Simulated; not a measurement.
# Yb2Si2O6, PBE: a self-consistent calculation at fixed positions

Program: an electronic-structure code (development build), plane waves with its own PAW datasets. The cell is a known structure type with other elements put in, at an estimated volume. It was generated, and needn't be a real material.

## Input

Lengths are in Å, energies in eV and positions fractional. Keys for the starting density, mixing and convergence are left out.

```yaml
crystal:
  lattice:
    - [2.62097715, 4.53966528, 0.0]
    - [-2.62097715, 4.53966528, 0.0]
    - [0.0, -3.02644285, 5.7894785]
  atoms:
    - { symbol: Yb, position: [0.0, 0.0, 0.0] }
    - { symbol: Yb, position: [0.5, 0.5, 0.5] }
    - { symbol: Si, position: [0.25, 0.25, 0.75] }
    - { symbol: Si, position: [0.75, 0.75, 0.25] }
    - { symbol: O, position: [0.5301, 0.25, 0.75] }
    - { symbol: O, position: [0.9699, 0.5301, 0.75] }
    - { symbol: O, position: [0.25, 0.9699, 0.75] }
    - { symbol: O, position: [0.4699, 0.75, 0.25] }
    - { symbol: O, position: [0.0301, 0.4699, 0.25] }
    - { symbol: O, position: [0.75, 0.0301, 0.25] }
kpoints:
  mp_grid: { grid: [4, 4, 3], shift: [0.0, 0.0, 0.0] }
magnetization:
  spin_polarized: true
scf:
  occupations: { method: fermi_dirac }
hamiltonian:
  pseudopotentials: { kind: paw }
  xc: pbe
basis:
  ecutwfc: 420
```

## Result

- Free energy: -32275.4350 eV per cell, -3227.5435 eV per atom (its zero depends on the PAW datasets)
- Energy extrapolated to zero smearing: -32275.3302 eV per cell
- Valence electrons: 92
- k-points at the start of the run: 17
- Spin: collinear, with every site's spin moment under 0.01 μB

Electrons near each atom are the smooth valence density's integral over a sphere (radii in Å: Yb 1.40, Si 1.40, O 0.95). The spheres may overlap, only waves up to 11 Å⁻¹ are summed, and the values aren't ionic charges.

| Atom | Electrons |
|---|---|
| Yb 1 | 22.11 |
| Yb 2 | 22.11 |
| Si 3 | 8.64 |
| Si 4 | 8.64 |
| O 5 | 5.94 |
| O 6 | 5.94 |
| O 7 | 5.94 |
| O 8 | 5.94 |
| O 9 | 5.94 |
| O 10 | 5.94 |

Long-wave Fourier components of the smooth valence density, as its integral over the cell times exp(-iG·r), in electrons:

| h k l | d, Å | Re | Im |
|---|---|---|---|
| 0 1 -1 | 4.023 | 27.9 | 0.00 |
| 1 0 -1 | 4.023 | 27.9 | 0.00 |
| 1 1 0 | 4.023 | 27.9 | 0.00 |
| 0 1 1 | 3.138 | 42.0 | 0.00 |
| 1 0 1 | 3.138 | 42.0 | 0.00 |
| 1 1 -2 | 3.138 | 42.0 | 0.00 |
| 0 0 2 | 2.895 | 3.58 | 0.00 |
| 1 2 -1 | 2.621 | 20.7 | 0.00 |
| 1 -1 0 | 2.621 | 20.7 | 0.00 |
| 2 1 -1 | 2.621 | 20.7 | 0.00 |
| 1 -1 1 | 2.388 | 17.7 | 0.00 |
| 1 -1 -1 | 2.388 | -17.7 | 0.00 |
| 1 2 0 | 2.388 | 17.7 | 0.00 |
| 1 2 -2 | 2.388 | -17.7 | 0.00 |

This state isn't known to be the ground state.
